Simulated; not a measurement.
# Ir8B8Os4, r2SCAN: a self-consistent calculation at fixed positions

Program: an electronic-structure code (development build), plane waves with its own PAW datasets. The cell is a crystal's, with a point defect. It was generated, and needn't be a real material.

## Input

Lengths are in Å, energies in eV and positions fractional. Keys for the starting density, mixing and convergence are left out.

```yaml
crystal:
  lattice:
    - [-1.796915, 1.762252, 4.849482]
    - [7.219799, -0.08528, 0.040505]
    - [-0.08528, 7.047566, -0.028921]
  atoms:
    - { symbol: Ir, position: [0.512653, 0.126687, 0.613373] }
    - { symbol: Ir, position: [0.498069, 0.624346, 0.618335] }
    - { symbol: Ir, position: [0.50861, 0.126637, 0.120859] }
    - { symbol: Ir, position: [0.509399, 0.632946, 0.132904] }
    - { symbol: Ir, position: [0.480341, 0.376672, 0.882673] }
    - { symbol: Ir, position: [0.506571, 0.873197, 0.872598] }
    - { symbol: B, position: [0.490352, 0.378051, 0.384498] }
    - { symbol: Ir, position: [0.490102, 0.867832, 0.38198] }
    - { symbol: Ir, position: [0.781621, 0.18861, 0.311776] }
    - { symbol: B, position: [0.744065, 0.691826, 0.310429] }
    - { symbol: B, position: [0.754224, 0.187507, 0.807239] }
    - { symbol: B, position: [0.744469, 0.680613, 0.810916] }
    - { symbol: B, position: [0.238495, 0.314493, 0.186355] }
    - { symbol: B, position: [0.259681, 0.824673, 0.20041] }
    - { symbol: B, position: [0.255531, 0.318168, 0.696869] }
    - { symbol: B, position: [0.249635, 0.818165, 0.69113] }
    - { symbol: Os, position: [0.009951, 0.005841, 0.9932] }
    - { symbol: Os, position: [0.002671, 0.498038, 0.998894] }
    - { symbol: Os, position: [0.000769, 0.992019, 0.491003] }
    - { symbol: Os, position: [0.002879, 0.503701, 0.492979] }
kpoints:
  mp_grid: { grid: [4, 3, 3], shift: [0.0, 0.0, 0.5] }
magnetization:
  spin_polarized: false
scf:
  occupations: { method: methfessel_paxton, width: 0.0908 }
  lower_state_search: "off"
hamiltonian:
  pseudopotentials: { kind: paw }
  xc: r2scan
basis:
  ecutwfc: 500
```

## Result

- Free energy: -142413.9479 eV per cell, -7120.6974 eV per atom (its zero depends on the PAW datasets)
- Energy extrapolated to zero smearing: -142413.9475 eV per cell
- Valence electrons: 224
- k-points at the start of the run: 19
- Spin: not polarised

Electrons near each atom are the smooth valence density's integral over a sphere (radii in Å: Ir 1.40, B 1.15, Os 1.40). The spheres may overlap, only waves up to 11 Å⁻¹ are summed, and the values aren't ionic charges.

| Atom | Electrons |
|---|---|
| Ir 1 | 17.02 |
| Ir 2 | 16.69 |
| Ir 3 | 16.77 |
| Ir 4 | 16.70 |
| Ir 5 | 16.75 |
| Ir 6 | 16.67 |
| B 7 | 2.53 |
| Ir 8 | 17.17 |
| Ir 9 | 17.27 |
| B 10 | 3.06 |
| B 11 | 2.91 |
| B 12 | 2.99 |
| B 13 | 2.96 |
| B 14 | 3.09 |
| B 15 | 2.96 |
| B 16 | 3.03 |
| Os 17 | 14.51 |
| Os 18 | 14.46 |
| Os 19 | 14.52 |
| Os 20 | 14.49 |

Long-wave Fourier components of the smooth valence density, as its integral over the cell times exp(-iG·r), in electrons:

| h k l | d, Å | Re | Im |
|---|---|---|---|
| 0 1 0 | 6.793 | 13.2 | -1.48 |
| 0 0 1 | 6.643 | 2.49 | -4.70 |
| 0 1 1 | 4.983 | -11.2 | -13.5 |
| 1 0 0 | 4.867 | -44.3 | 10.3 |
| 1 -1 0 | 4.798 | -16.8 | 17.3 |
| 1 0 1 | 4.754 | 3.37 | -14.8 |
| 0 1 -1 | 4.546 | -3.43 | 4.52 |
| 1 -1 1 | 4.494 | 21.0 | 7.34 |
| 1 1 1 | 3.485 | -6.67 | -1.18 |
| 1 -1 -1 | 3.478 | 1.13 | -18.7 |
| 1 1 0 | 3.443 | 2.77 | -5.20 |
| 1 0 -1 | 3.420 | -15.5 | 4.49 |
| 0 2 0 | 3.397 | 22.8 | -15.7 |
| 1 -2 0 | 3.371 | 22.0 | -16.1 |

This state isn't known to be the ground state.
